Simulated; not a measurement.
# Hg4Ir4, PBE0: a self-consistent calculation at fixed positions

Program: an electronic-structure code (development build), plane waves with its own PAW datasets. The cell is a known structure type with other elements put in, at an estimated volume. It was generated, and needn't be a real material.

## Input

Lengths are in Å, energies in eV and positions fractional. Keys for the starting density, mixing and convergence are left out.

```yaml
crystal:
  lattice:
    - [6.95356871, 0.0, 0.0]
    - [0.0, 5.80520781, 0.0]
    - [0.0, 0.0, 3.70333351]
  atoms:
    - { symbol: Hg, position: [0.1136, 0.25, 0.2456] }
    - { symbol: Hg, position: [0.3864, 0.75, 0.7456] }
    - { symbol: Hg, position: [0.6136, 0.25, 0.2544] }
    - { symbol: Hg, position: [0.8864, 0.75, 0.7544] }
    - { symbol: Ir, position: [0.3592, 0.25, 0.5955] }
    - { symbol: Ir, position: [0.1408, 0.75, 0.0955] }
    - { symbol: Ir, position: [0.8592, 0.25, 0.9045] }
    - { symbol: Ir, position: [0.6408, 0.75, 0.4045] }
kpoints:
  mp_grid: { grid: [2, 2, 4], shift: [0, 0, 0] }
magnetization:
  spin_polarized: false
scf:
  occupations: { method: fermi_dirac }
hamiltonian:
  pseudopotentials: { kind: paw }
  xc: pbe0
basis:
  ecutwfc: 420
```

## Result

The hybrid ran on the mesh above. Its free energy and density were then corrected to a 3×3×5 mesh, by adding the change that a PBE run showed between the two meshes.

- Free energy: -102965.9868 eV per cell, -12870.7484 eV per atom (its zero depends on the PAW datasets)
- Valence electrons: 148
- k-points at the start of the run: 12
- Spin: not polarised

Electrons near each atom are the smooth valence density's integral over a sphere (radii in Å: Hg 1.40, Ir 1.40). The spheres may overlap, only waves up to 11 Å⁻¹ are summed, and the values aren't ionic charges.

| Atom | Electrons |
|---|---|
| Hg 1 | 19.59 |
| Hg 2 | 19.59 |
| Hg 3 | 19.59 |
| Hg 4 | 19.59 |
| Ir 5 | 16.64 |
| Ir 6 | 16.64 |
| Ir 7 | 16.64 |
| Ir 8 | 16.64 |

Long-wave Fourier components of the smooth valence density, as its integral over the cell times exp(-iG·r), in electrons:

| h k l | d, Å | Re | Im |
|---|---|---|---|
| 2 0 0 | 3.477 | -1.00 | 0.00 |
| 1 0 1 | 3.269 | 23.8 | 0.00 |
| 1 0 -1 | 3.269 | 23.8 | 0.00 |
| 0 1 1 | 3.122 | -28.3 | 0.00 |
| 0 1 -1 | 3.122 | 28.3 | 0.00 |
| 2 1 0 | 2.983 | -9.99 | 0.00 |
| 2 -1 0 | 2.983 | 9.99 | 0.00 |
| 0 2 0 | 2.903 | -86.9 | 0.00 |
| 1 1 1 | 2.848 | 23.5 | 0.00 |
| 1 1 -1 | 2.848 | 23.5 | 0.00 |
| 1 -1 1 | 2.848 | -23.5 | 0.00 |
| 1 -1 -1 | 2.848 | -23.5 | 0.00 |
| 2 0 1 | 2.535 | -60.1 | 0.00 |
| 2 0 -1 | 2.535 | 60.1 | 0.00 |

This state isn't known to be the ground state.
